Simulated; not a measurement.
# Pd4U2Si4, r2SCAN: a self-consistent calculation at fixed positions

Program: an electronic-structure code (development build), plane waves with its own PAW datasets. The cell matches entry 1538715 of the Crystallography Open Database, at 1.039 times its volume per atom.

## Input

Lengths are in Å, energies in eV and positions fractional. Keys for the starting density, mixing and convergence are left out.

```yaml
crystal:
  lattice:
    - [0.0, 0.0, 10.18002878]
    - [-4.14149216, 4.14149216, 0.0]
    - [2.07074608, 2.07074608, -5.09001439]
  atoms:
    - { symbol: Pd, position: [0.0, 0.75, 0.5] }
    - { symbol: Pd, position: [0.5, 0.25, 0.5] }
    - { symbol: Pd, position: [0.0, 0.25, 0.5] }
    - { symbol: Pd, position: [0.5, 0.75, 0.5] }
    - { symbol: U, position: [0.0, 0.0, 0.0] }
    - { symbol: U, position: [0.5, 0.5, 0.0] }
    - { symbol: Si, position: [0.375, 0.0, 0.0] }
    - { symbol: Si, position: [0.875, 0.5, 0.0] }
    - { symbol: Si, position: [0.125, 0.5, 0.0] }
    - { symbol: Si, position: [0.625, 0.0, 0.0] }
kpoints:
  mp_grid: { grid: [4, 3, 6], shift: [0.5, 0.5, 0.0] }
magnetization:
  spin_polarized: true
scf:
  occupations: { method: fermi_dirac }
hamiltonian:
  pseudopotentials: { kind: paw }
  xc: r2scan
basis:
  ecutwfc: 500
```

## Result

- Free energy: -58704.6838 eV per cell, -5870.4684 eV per atom (its zero depends on the PAW datasets)
- Energy extrapolated to zero smearing: -58704.5763 eV per cell
- Valence electrons: 116
- k-points at the start of the run: 36 (the crystal's symmetry wasn't imposed)
- Spin: collinear
- Total spin moment of the cell: about 0.0 μB

Electrons near each atom are the smooth valence density's integral over a sphere (radii in Å: Pd 1.40, U 1.40, Si 1.40). The spheres may overlap, only waves up to 11 Å⁻¹ are summed, and the values aren't ionic charges. The spin moments are the program's own, from other spheres that don't overlap.

| Atom | Electrons | Spin moment, μB |
|---|---|---|
| Pd 1 | 17.66 | 0.00 |
| Pd 2 | 17.66 | 0.00 |
| Pd 3 | 17.66 | 0.00 |
| Pd 4 | 17.66 | 0.00 |
| U 5 | 10.79 | -2.44 |
| U 6 | 10.79 | 2.44 |
| Si 7 | 3.71 | 0.01 |
| Si 8 | 3.71 | -0.01 |
| Si 9 | 3.71 | -0.01 |
| Si 10 | 3.71 | 0.01 |

Long-wave Fourier components of the smooth valence density, as the integral over the cell of the density times exp(-iG·r), in electrons:

| h k l | d, Å | Re | Im |
|---|---|---|---|
| 2 0 -1 | 5.090 | -41.7 | 0.00 |
| 1 1 0 | 3.836 | 9.99 | 0.00 |
| 1 1 -1 | 3.836 | 9.99 | 0.00 |
| 1 -1 0 | 3.836 | 9.99 | 0.00 |
| 1 -1 -1 | 3.836 | 9.99 | 0.00 |
| 0 0 1 | 2.929 | -31.5 | 0.00 |
| 0 2 0 | 2.929 | -31.5 | 0.00 |
| 3 1 -2 | 2.625 | 10.4 | 0.00 |
| 3 1 -1 | 2.625 | 10.4 | 0.00 |
| 3 -1 -2 | 2.625 | 10.4 | 0.00 |
| 3 -1 -1 | 2.625 | 10.4 | 0.00 |
| 4 0 -2 | 2.545 | 45.6 | 0.00 |
| 2 0 0 | 2.538 | 48.0 | 0.00 |
| 2 0 -2 | 2.538 | 48.0 | 0.00 |

This state isn't known to be the ground state. An open f shell has many self-consistent states, and a run often ends in a higher one.
